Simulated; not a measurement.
# Sr2Be2Bi2, HSE06: a self-consistent calculation at fixed positions

Program: an electronic-structure code (development build), plane waves with its own PAW datasets. The cell is a known structure type with other elements put in, then strained and with its atoms displaced. It was generated, and needn't be a real material.

## Input

Lengths are in Å, energies in eV and positions fractional. Keys for the starting density, mixing and convergence are left out.

```yaml
crystal:
  lattice:
    - [4.59624, -0.017937, 0.019017]
    - [-2.313654, 3.967406, 0.018027]
    - [0.033072, 0.055296, 8.078883]
  atoms:
    - { symbol: Sr, position: [0.960618, 0.985267, 0.011315] }
    - { symbol: Sr, position: [0.944706, 0.00735, 0.48528] }
    - { symbol: Be, position: [0.355826, 0.639125, 0.255505] }
    - { symbol: Be, position: [0.6939, 0.344819, 0.768229] }
    - { symbol: Bi, position: [0.396927, 0.638125, 0.738927] }
    - { symbol: Bi, position: [0.753389, 0.331916, 0.271716] }
kpoints:
  mp_grid: { grid: [3, 3, 1], shift: [0, 0, 0] }
magnetization:
  spin_polarized: false
scf:
  occupations: { method: fermi_dirac }
hamiltonian:
  pseudopotentials: { kind: paw }
  xc: hse06
basis:
  ecutwfc: 420
```

## Result

The hybrid ran on the mesh above. Its free energy and density were then corrected to a 5×5×3 mesh, by adding the change that a PBE run showed between the two meshes.

- Free energy: -32078.9450 eV per cell, -5346.4908 eV per atom (its zero depends on the PAW datasets)
- Valence electrons: 54
- k-points at the start of the run: 5
- Spin: not polarised

Electrons near each atom are the smooth valence density's integral over a sphere (radii in Å: Sr 1.40, Be 1.31, Bi 1.40). The spheres may overlap, only waves up to 11 Å⁻¹ are summed, and the values aren't ionic charges.

| Atom | Electrons |
|---|---|
| Sr 1 | 8.12 |
| Sr 2 | 8.24 |
| Be 3 | 1.67 |
| Be 4 | 1.61 |
| Bi 5 | 13.07 |
| Bi 6 | 13.16 |

Long-wave Fourier components of the smooth valence density, as its integral over the cell times exp(-iG·r), in electrons:

| h k l | d, Å | Re | Im |
|---|---|---|---|
| 0 0 1 | 8.078 | -2.64 | -1.36 |
| 0 0 2 | 4.039 | -9.70 | 1.93 |
| 1 -1 0 | 3.988 | 2.47 | 8.91 |
| 1 0 0 | 3.961 | 2.77 | 7.81 |
| 0 1 0 | 3.958 | -0.70 | -0.87 |
| 1 -1 1 | 3.577 | -10.7 | 6.13 |
| 1 0 1 | 3.576 | 14.5 | -9.63 |
| 1 -1 -1 | 3.576 | 13.5 | -9.03 |
| 0 1 1 | 3.574 | -13.0 | -1.04 |
| 1 0 -1 | 3.537 | -13.1 | 6.99 |
| 0 1 -1 | 3.535 | 14.9 | 3.55 |
| 1 0 2 | 2.848 | 11.4 | 0.66 |
| 0 1 2 | 2.847 | 20.0 | 0.60 |
| 1 -1 2 | 2.838 | 16.1 | -3.61 |

This state isn't known to be the ground state.
